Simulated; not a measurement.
# KZn4P3, revPBE: a self-consistent calculation at fixed positions

Program: an electronic-structure code (development build), plane waves with its own PAW datasets. The cell is a known structure type with other elements put in, at an estimated volume, with no exact symmetry. It was generated, and needn't be a real material.

## Input

Lengths are in Å, energies in eV and positions fractional. Keys for the starting density, mixing and convergence are left out.

```yaml
crystal:
  lattice:
    - [4.18657951, 0.00734956, 0.00117106]
    - [-2.08692497, 3.63173118, 0.00891332]
    - [-0.00094551, -2.39270673, 11.77836572]
  atoms:
    - { symbol: K, position: [0.443827, 0.997147, 0.508802] }
    - { symbol: Zn, position: [0.333985, 0.581132, 0.904777] }
    - { symbol: Zn, position: [0.696698, 0.392663, 0.075731] }
    - { symbol: Zn, position: [0.221332, 0.313124, 0.289348] }
    - { symbol: Zn, position: [0.873791, 0.799249, 0.732181] }
    - { symbol: P, position: [0.258951, 0.474774, 0.702199] }
    - { symbol: P, position: [0.734507, 0.488989, 0.276699] }
    - { symbol: P, position: [0.97779, 0.933924, 0.990661] }
kpoints:
  mp_grid: { grid: [5, 5, 2], shift: [0.5, 0.5, 0.5] }
magnetization:
  spin_polarized: false
scf:
  occupations: { method: fermi_dirac }
  lower_state_search: "off"
hamiltonian:
  pseudopotentials: { kind: paw }
  xc: revpbe
basis:
  ecutwfc: 420
```

## Result

- Free energy: -17107.0125 eV per cell, -2138.3766 eV per atom (its zero depends on the PAW datasets)
- Energy extrapolated to zero smearing: -17107.0081 eV per cell
- Valence electrons: 72
- k-points at the start of the run: 25
- Spin: not polarised

Electrons near each atom are the smooth valence density's integral over a sphere (radii in Å: K 1.40, Zn 1.40, P 1.39). The spheres may overlap, only waves up to 11 Å⁻¹ are summed, and the values aren't ionic charges.

| Atom | Electrons |
|---|---|
| K 1 | 7.85 |
| Zn 2 | 11.19 |
| Zn 3 | 11.20 |
| Zn 4 | 11.58 |
| Zn 5 | 11.29 |
| P 6 | 4.63 |
| P 7 | 4.92 |
| P 8 | 4.46 |

Long-wave Fourier components of the smooth valence density, as the integral over the cell of the density times exp(-iG·r), in electrons:

| h k l | d, Å | Re | Im |
|---|---|---|---|
| 0 0 1 | 11.785 | 9.85 | 2.11 |
| 0 0 2 | 5.892 | -5.62 | 2.63 |
| 0 0 3 | 3.928 | 9.30 | 0.15 |
| 1 0 0 | 3.616 | -2.99 | -3.37 |
| 0 1 -1 | 3.614 | 7.10 | -4.68 |
| 1 -1 0 | 3.604 | 10.6 | -1.34 |
| 0 1 0 | 3.564 | -12.7 | -0.35 |
| 1 0 -1 | 3.557 | 2.16 | 1.74 |
| 1 -1 1 | 3.547 | -2.54 | 2.49 |
| 1 0 1 | 3.364 | -1.86 | 8.58 |
| 0 1 -2 | 3.356 | 8.10 | 2.39 |
| 1 -1 -1 | 3.354 | 6.45 | -2.25 |
| 0 1 1 | 3.240 | -35.1 | 5.82 |
| 1 0 -2 | 3.228 | -30.2 | 3.29 |

This state isn't known to be the ground state.
